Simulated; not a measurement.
# GaMn3N, PBE: a self-consistent calculation at fixed positions

Program: an electronic-structure code (development build), plane waves with its own PAW datasets. The cell matches entry 1009074 of the Crystallography Open Database, at 1.004 times its volume per atom.

## Input

Lengths are in Å, energies in eV and positions fractional. Keys for the starting density, mixing and convergence are left out.

```yaml
crystal:
  lattice:
    - [3.903652, 0.0, 0.0]
    - [0.0, 3.903652, 0.0]
    - [0.0, 0.0, 3.903652]
  atoms:
    - { symbol: Ga, position: [0.0, 0.0, 0.0] }
    - { symbol: Mn, position: [0.0, 0.5, 0.5], spin: 4.5, spin_axis: [-0.90471, -0.23842, -0.35306] }
    - { symbol: Mn, position: [0.5, 0.0, 0.5], spin: 4.5, spin_axis: [-0.27371, -0.52354, -0.80684] }
    - { symbol: Mn, position: [0.5, 0.5, 0.0], spin: 4.5, spin_axis: [0.3663, 0.90043, -0.23462] }
    - { symbol: "N", position: [0.5, 0.5, 0.5] }
kpoints:
  mp_grid: { grid: [5, 5, 5], shift: [0.0, 0.0, 0.0] }
magnetization:
  noncollinear: true
  spin_orbit: false
scf:
  occupations: { method: fermi_dirac, width: 0.0574 }
hamiltonian:
  pseudopotentials: { kind: paw }
  xc: pbe
basis:
  ecutwfc: 420
```

## Result

- Free energy: -15865.1052 eV per cell, -3173.0210 eV per atom (its zero depends on the PAW datasets)
- Energy extrapolated to zero smearing: -15865.0935 eV per cell
- Valence electrons: 63
- k-points at the start of the run: 27
- Spin: spinor wavefunctions
- Total spin moment of the cell: about (0.0, 0.0, 0.0) μB

Electrons near each atom are the smooth valence density's integral over a sphere (radii in Å: Ga 1.40, Mn 1.40, N 1.02). The spheres may overlap, only waves up to 11 Å⁻¹ are summed, and the values aren't ionic charges. The spin moments are the program's own, under a smooth weight round each atom that overlaps its neighbours', so an atom can show some of a neighbour's spin and they needn't add up to the total.

| Atom | Electrons | Spin moment (x, y, z), μB |
|---|---|---|
| Ga 1 | 12.21 | 0.00, 0.00, 0.00 |
| Mn 2 | 14.94 | -2.21, -0.19, 0.92 |
| Mn 3 | 14.94 | 0.86, -1.74, -1.41 |
| Mn 4 | 14.94 | 1.34, 1.93, 0.49 |
| N 5 | 5.20 | 0.00, 0.00, 0.00 |

Long-wave Fourier components of the smooth valence density, as its integral over the cell times exp(-iG·r), in electrons:

| h k l | d, Å | Re | Im |
|---|---|---|---|
| 0 0 1 | 3.904 | -5.49 | 0.00 |
| 0 1 0 | 3.904 | -5.49 | 0.00 |
| 1 0 0 | 3.904 | -5.49 | 0.00 |
| 0 1 1 | 2.760 | 1.90 | 0.00 |
| 0 1 -1 | 2.760 | 1.90 | 0.00 |
| 1 0 1 | 2.760 | 1.90 | 0.00 |
| 1 0 -1 | 2.760 | 1.90 | 0.00 |
| 1 1 0 | 2.760 | 1.90 | 0.00 |
| 1 -1 0 | 2.760 | 1.90 | 0.00 |
| 1 1 1 | 2.254 | 30.2 | 0.00 |
| 1 1 -1 | 2.254 | 30.2 | 0.00 |
| 1 -1 1 | 2.254 | 30.2 | 0.00 |
| 1 -1 -1 | 2.254 | 30.2 | 0.00 |
| 0 0 2 | 1.952 | 30.7 | 0.00 |

This state isn't known to be the ground state.
